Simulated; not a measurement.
# NC2H5, BLYP: a self-consistent calculation at fixed positions

Program: an electronic-structure code (development build), plane waves with its own PAW datasets. The system is an isolated atom, molecule or cluster in a periodic box.

## Input

Lengths are in Å, energies in eV and positions fractional. Keys for the starting density, mixing and convergence are left out.

```yaml
crystal:
  lattice:
    - [9.71414, 0.0, 0.0]
    - [0.0, 9.956331, 0.0]
    - [0.0, 0.0, 11.084939]
  atoms:
    - { symbol: "N", position: [0.557232768, 0.493771068, 0.615225484] }
    - { symbol: C, position: [0.519130356, 0.462353651, 0.484745825] }
    - { symbol: C, position: [0.436661782, 0.523152269, 0.425458789] }
    - { symbol: H, position: [0.609486887, 0.407085077, 0.655952747] }
    - { symbol: H, position: [0.457407328, 0.497065251, 0.657778962] }
    - { symbol: H, position: [0.575164873, 0.381013773, 0.453913437] }
    - { symbol: H, position: [0.390513113, 0.618986227, 0.476024628] }
    - { symbol: H, position: [0.422006404, 0.511894399, 0.342221038] }
kpoints:
  mp_grid: { grid: [1, 1, 1], shift: [0.0, 0.0, 0.0] }
magnetization:
  spin_polarized: false
scf:
  occupations: { method: fermi_dirac }
  lower_state_search: "off"
hamiltonian:
  pseudopotentials: { kind: paw }
  xc: blyp
basis:
  ecutwfc: 420
```

## Result

- Free energy: -967.2216 eV per cell, -120.9027 eV per atom (its zero depends on the PAW datasets)
- Energy extrapolated to zero smearing: -967.2216 eV per cell
- Valence electrons: 18
- k-points at the start of the run: 1
- Spin: not polarised

Electrons near each atom are the smooth valence density's integral over a sphere (radii in Å: N 1.02, C 1.06, H 0.66). The spheres may overlap, only waves up to 11 Å⁻¹ are summed, and the values aren't ionic charges.

| Atom | Electrons |
|---|---|
| N 1 | 5.22 |
| C 2 | 4.93 |
| C 3 | 4.97 |
| H 4 | 0.83 |
| H 5 | 0.86 |
| H 6 | 0.96 |
| H 7 | 0.76 |
| H 8 | 1.08 |

Long-wave Fourier components of the smooth valence density, as its integral over the cell times exp(-iG·r), in electrons:

| h k l | d, Å | Re | Im |
|---|---|---|---|
| 0 0 1 | 11.085 | -14.4 | 1.47 |
| 0 1 0 | 9.956 | -16.4 | -0.85 |
| 1 0 0 | 9.714 | -15.8 | 0.46 |
| 0 1 1 | 7.407 | 13.7 | -0.77 |
| 0 1 -1 | 7.407 | 12.5 | 2.11 |
| 1 0 1 | 7.306 | 10.4 | -1.52 |
| 1 0 -1 | 7.306 | 15.1 | 1.13 |
| 1 1 0 | 6.953 | 15.7 | 0.42 |
| 1 -1 0 | 6.953 | 13.3 | -1.26 |
| 1 1 1 | 5.890 | -10.9 | 0.76 |
| 1 1 -1 | 5.890 | -14.3 | -1.77 |
| 1 -1 1 | 5.890 | -7.89 | 2.23 |
| 1 -1 -1 | 5.890 | -13.2 | -0.45 |
| 0 0 2 | 5.543 | 6.53 | -1.01 |

This state isn't known to be the ground state.
